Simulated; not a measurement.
# I2O2Cl2, a composed functional: a self-consistent calculation at fixed positions

Program: an electronic-structure code (development build), plane waves with its own PAW datasets. The cell is strained, with displaced atoms. It was generated, and needn't be a real material.

## Input

Lengths are in Å, energies in eV and positions fractional. Keys for the starting density, mixing and convergence are left out.

```yaml
crystal:
  lattice:
    - [4.010502, 0.025132, -0.013323]
    - [0.021781, 3.509184, 0.021655]
    - [-0.026482, 0.049666, 8.041505]
  atoms:
    - { symbol: I, position: [0.015471, 0.502139, 0.111641] }
    - { symbol: I, position: [0.519114, 0.976939, 0.878974] }
    - { symbol: O, position: [0.999316, 0.979794, 0.956917] }
    - { symbol: O, position: [0.510237, 0.46963, 0.029685] }
    - { symbol: Cl, position: [0.998419, 0.984151, 0.336762] }
    - { symbol: Cl, position: [0.540378, 0.494026, 0.670699] }
kpoints:
  mp_grid: { grid: [3, 3, 1], shift: [0, 0, 0] }
magnetization:
  spin_polarized: false
scf:
  occupations: { method: fermi_dirac }
hamiltonian:
  pseudopotentials: { kind: paw }
  xc: { exchange: pbe, correlation: pbe, exx: { coeff: 0.426 } }
basis:
  ecutwfc: 420
```

## Result

The hybrid ran on the mesh above. Its free energy and density were then corrected to a 5×5×3 mesh, by adding the change that a PBE run showed between the two meshes.

- Free energy: -18319.6045 eV per cell, -3053.2674 eV per atom (its zero depends on the PAW datasets)
- Valence electrons: 60
- k-points at the start of the run: 5
- Spin: not polarised

Electrons near each atom are the smooth valence density's integral over a sphere (radii in Å: I 1.40, O 0.95, Cl 1.28). The spheres may overlap, only waves up to 11 Å⁻¹ are summed, and the values aren't ionic charges.

| Atom | Electrons |
|---|---|
| I 1 | 15.34 |
| I 2 | 15.41 |
| O 3 | 5.83 |
| O 4 | 5.82 |
| Cl 5 | 6.30 |
| Cl 6 | 6.37 |

Long-wave Fourier components of the smooth valence density, as its integral over the cell times exp(-iG·r), in electrons:

| h k l | d, Å | Re | Im |
|---|---|---|---|
| 0 0 1 | 8.041 | 27.7 | 1.25 |
| 0 0 2 | 4.021 | 6.90 | 1.18 |
| 1 0 0 | 4.010 | 0.25 | 1.84 |
| 1 0 -1 | 3.598 | 2.71 | 20.2 |
| 1 0 1 | 3.579 | -2.38 | -20.3 |
| 0 1 0 | 3.509 | -0.09 | 1.71 |
| 0 1 1 | 3.231 | -1.53 | 10.2 |
| 0 1 -1 | 3.201 | 0.11 | -8.58 |
| 1 0 -2 | 2.849 | 2.35 | 9.21 |
| 1 0 2 | 2.830 | -0.29 | -9.78 |
| 0 0 3 | 2.680 | 1.77 | -0.57 |
| 0 1 2 | 2.660 | -3.16 | 25.9 |
| 1 1 0 | 2.657 | -4.21 | 1.48 |
| 0 1 -2 | 2.627 | 0.96 | -26.1 |

This state isn't known to be the ground state.
